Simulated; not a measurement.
# Be2RhCl6, a composed functional: a self-consistent calculation at fixed positions

Program: an electronic-structure code (development build), plane waves with its own PAW datasets. The cell is a known structure type with other elements put in, at an estimated volume. It was generated, and needn't be a real material.

## Input

Lengths are in Å, energies in eV and positions fractional. Keys for the starting density, mixing and convergence are left out.

```yaml
crystal:
  lattice:
    - [0.0, 4.3534692, 4.3534692]
    - [4.3534692, 0.0, 4.3534692]
    - [4.3534692, 4.3534692, 0.0]
  atoms:
    - { symbol: Be, position: [0.25, 0.25, 0.25] }
    - { symbol: Be, position: [0.75, 0.75, 0.75] }
    - { symbol: Rh, position: [0.0, 0.0, 0.0] }
    - { symbol: Cl, position: [0.76074, 0.23926, 0.23926] }
    - { symbol: Cl, position: [0.23926, 0.76074, 0.23926] }
    - { symbol: Cl, position: [0.23926, 0.76074, 0.76074] }
    - { symbol: Cl, position: [0.76074, 0.23926, 0.76074] }
    - { symbol: Cl, position: [0.23926, 0.23926, 0.76074] }
    - { symbol: Cl, position: [0.76074, 0.76074, 0.23926] }
kpoints:
  mp_grid: { grid: [4, 4, 4], shift: [0.0, 0.0, 0.0] }
magnetization:
  spin_polarized: false
scf:
  occupations: { method: gaussian, width: 0.2383 }
  lower_state_search: "off"
hamiltonian:
  pseudopotentials: { kind: paw }
  xc: { exchange: { rpbe: 0.15, rpw86: 0.85 }, correlation: pbesol }
basis:
  ecutwfc: 420
```

## Result

- Free energy: -13212.3362 eV per cell, -1468.0374 eV per atom (its zero depends on the PAW datasets)
- Energy extrapolated to zero smearing: -13212.3239 eV per cell
- Valence electrons: 63
- k-points at the start of the run: 8
- Spin: not polarised

Electrons near each atom are the smooth valence density's integral over a sphere (radii in Å: Be 1.31, Rh 1.40, Cl 1.28). The spheres may overlap, only waves up to 11 Å⁻¹ are summed, and the values aren't ionic charges.

| Atom | Electrons |
|---|---|
| Be 1 | 0.84 |
| Be 2 | 0.84 |
| Rh 3 | 18.01 |
| Cl 4 | 6.46 |
| Cl 5 | 6.46 |
| Cl 6 | 6.46 |
| Cl 7 | 6.46 |
| Cl 8 | 6.46 |
| Cl 9 | 6.46 |

Long-wave Fourier components of the smooth valence density, as its integral over the cell times exp(-iG·r), in electrons:

| h k l | d, Å | Re | Im |
|---|---|---|---|
| 0 0 1 | 5.027 | 16.3 | 0.00 |
| 0 1 0 | 5.027 | 16.3 | 0.00 |
| 1 0 0 | 5.027 | 16.3 | 0.00 |
| 1 1 1 | 5.027 | 16.3 | 0.00 |
| 0 1 1 | 4.354 | 21.9 | 0.00 |
| 1 0 1 | 4.354 | 21.9 | 0.00 |
| 1 1 0 | 4.354 | 21.9 | 0.00 |
| 0 1 -1 | 3.078 | 4.20 | 0.00 |
| 1 0 -1 | 3.078 | 4.20 | 0.00 |
| 1 1 2 | 3.078 | 4.20 | 0.00 |
| 1 2 1 | 3.078 | 4.20 | 0.00 |
| 1 -1 0 | 3.078 | 4.20 | 0.00 |
| 2 1 1 | 3.078 | 4.20 | 0.00 |
| 0 1 2 | 2.625 | 9.11 | 0.00 |

This state isn't known to be the ground state.
